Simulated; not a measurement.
# Gd2Rh4Si2C2, PBE: a self-consistent calculation at fixed positions

Program: an electronic-structure code (development build), plane waves with its own PAW datasets. The cell is a known structure type with other elements put in, then strained and with its atoms displaced. It was generated, and needn't be a real material.

## Input

Lengths are in Å, energies in eV and positions fractional. Keys for the starting density, mixing and convergence are left out.

```yaml
crystal:
  lattice:
    - [3.782386, 0.01029, 0.014719]
    - [1.876323, -5.420074, -0.015348]
    - [-0.027505, -0.029365, -7.08025]
  atoms:
    - { symbol: Gd, position: [0.040496, 0.908195, 0.751042] }
    - { symbol: Gd, position: [0.953957, 0.098386, 0.245809] }
    - { symbol: Rh, position: [0.658641, 0.67125, 0.444696] }
    - { symbol: Rh, position: [0.326401, 0.333321, 0.938125] }
    - { symbol: Rh, position: [0.341139, 0.32777, 0.559472] }
    - { symbol: Rh, position: [0.666388, 0.670208, 0.05814] }
    - { symbol: Si, position: [0.758049, 0.467195, 0.748639] }
    - { symbol: Si, position: [0.227706, 0.528991, 0.25101] }
    - { symbol: C, position: [0.49614, 0.996486, 0.000455] }
    - { symbol: C, position: [0.493771, 0.006845, 0.504885] }
kpoints:
  mp_grid: { grid: [5, 4, 3], shift: [0.0, 0.5, 0.5] }
magnetization:
  spin_polarized: false
scf:
  occupations: { method: fermi_dirac }
  lower_state_search: "off"
hamiltonian:
  pseudopotentials: { kind: paw }
  xc: pbe
basis:
  ecutwfc: 420
```

## Result

- Free energy: -46042.1249 eV per cell, -4604.2125 eV per atom (its zero depends on the PAW datasets)
- Energy extrapolated to zero smearing: -46041.2834 eV per cell
- Valence electrons: 120
- k-points at the start of the run: 30
- Spin: not polarised

Electrons near each atom are the smooth valence density's integral over a sphere (radii in Å: Gd 1.40, Rh 1.40, Si 1.40, C 1.06). The spheres may overlap, only waves up to 11 Å⁻¹ are summed, and the values aren't ionic charges.

| Atom | Electrons |
|---|---|
| Gd 1 | 15.94 |
| Gd 2 | 15.93 |
| Rh 3 | 16.78 |
| Rh 4 | 16.81 |
| Rh 5 | 16.93 |
| Rh 6 | 16.86 |
| Si 7 | 3.99 |
| Si 8 | 3.91 |
| C 9 | 4.06 |
| C 10 | 4.10 |

Long-wave Fourier components of the smooth valence density, as its integral over the cell times exp(-iG·r), in electrons:

| h k l | d, Å | Re | Im |
|---|---|---|---|
| 0 0 1 | 7.080 | 0.30 | 0.83 |
| 0 1 0 | 5.425 | -2.15 | -0.52 |
| 0 1 1 | 4.324 | 2.72 | 0.24 |
| 0 1 -1 | 4.289 | -2.67 | 0.15 |
| 1 0 0 | 3.578 | -6.83 | -0.02 |
| 1 1 0 | 3.566 | -6.90 | -0.37 |
| 0 0 2 | 3.540 | 14.0 | -0.72 |
| 1 0 -1 | 3.206 | -15.6 | 0.04 |
| 1 1 -1 | 3.190 | 18.0 | 0.00 |
| 1 0 1 | 3.180 | 18.9 | -0.32 |
| 1 1 1 | 3.179 | -18.9 | -0.52 |
| 0 1 2 | 2.976 | -25.8 | 0.36 |
| 0 1 -2 | 2.953 | -25.5 | 1.67 |
| 0 2 0 | 2.712 | -8.54 | -0.18 |

This state isn't known to be the ground state.
